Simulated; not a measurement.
# LaGe2Au2, r2SCAN: a self-consistent calculation at fixed positions

Program: an electronic-structure code (development build), plane waves with its own PAW datasets. The cell is a known structure type with other elements put in, then strained and with its atoms displaced. It was generated, and needn't be a real material.

## Input

Lengths are in Å, energies in eV and positions fractional. Keys for the starting density, mixing and convergence are left out.

```yaml
crystal:
  lattice:
    - [-0.022287, 4.139885, 0.051183]
    - [4.43306, -0.022287, -0.047742]
    - [2.261417, 1.998729, -5.27436]
  atoms:
    - { symbol: La, position: [0.001227, 0.003806, 0.9895] }
    - { symbol: Ge, position: [0.405243, 0.36859, 0.222788] }
    - { symbol: Ge, position: [0.624704, 0.616518, 0.783301] }
    - { symbol: Au, position: [0.752526, 0.244992, 0.517664] }
    - { symbol: Au, position: [0.248662, 0.737801, 0.503599] }
kpoints:
  mp_grid: { grid: [5, 5, 4], shift: [0.0, 0.5, 0.5] }
magnetization:
  spin_polarized: false
scf:
  occupations: { method: fermi_dirac, width: 0.013 }
  lower_state_search: "off"
hamiltonian:
  pseudopotentials: { kind: paw }
  xc: r2scan
basis:
  ecutwfc: 500
```

## Result

- Free energy: -41200.2556 eV per cell, -8240.0511 eV per atom (its zero depends on the PAW datasets)
- Energy extrapolated to zero smearing: -41200.2555 eV per cell
- Valence electrons: 77
- k-points at the start of the run: 50
- Spin: not polarised

Electrons near each atom are the smooth valence density's integral over a sphere (radii in Å: La 1.40, Ge 1.40, Au 1.40). The spheres may overlap, only waves up to 11 Å⁻¹ are summed, and the values aren't ionic charges.

| Atom | Electrons |
|---|---|
| La 1 | 8.24 |
| Ge 2 | 13.28 |
| Ge 3 | 13.36 |
| Au 4 | 18.10 |
| Au 5 | 18.09 |

Long-wave Fourier components of the smooth valence density, as its integral over the cell times exp(-iG·r), in electrons:

| h k l | d, Å | Re | Im |
|---|---|---|---|
| 0 0 1 | 5.274 | -19.9 | 2.56 |
| 0 1 1 | 4.117 | -10.5 | -0.27 |
| 0 1 0 | 4.056 | -10.6 | -0.94 |
| 1 0 0 | 3.884 | -10.8 | 1.55 |
| 1 0 1 | 3.822 | -12.7 | 2.36 |
| 1 -1 0 | 3.040 | -0.50 | -1.29 |
| 1 1 1 | 3.010 | -0.30 | -0.76 |
| 0 1 2 | 2.783 | 8.39 | 0.64 |
| 0 1 -1 | 2.727 | 12.9 | 0.30 |
| 1 0 -1 | 2.711 | 12.6 | -0.85 |
| 1 -1 -1 | 2.671 | 29.1 | -0.57 |
| 1 0 2 | 2.649 | 13.6 | -1.03 |
| 0 0 2 | 2.637 | 6.72 | -1.71 |
| 1 1 0 | 2.617 | 25.3 | 0.86 |

This state isn't known to be the ground state.
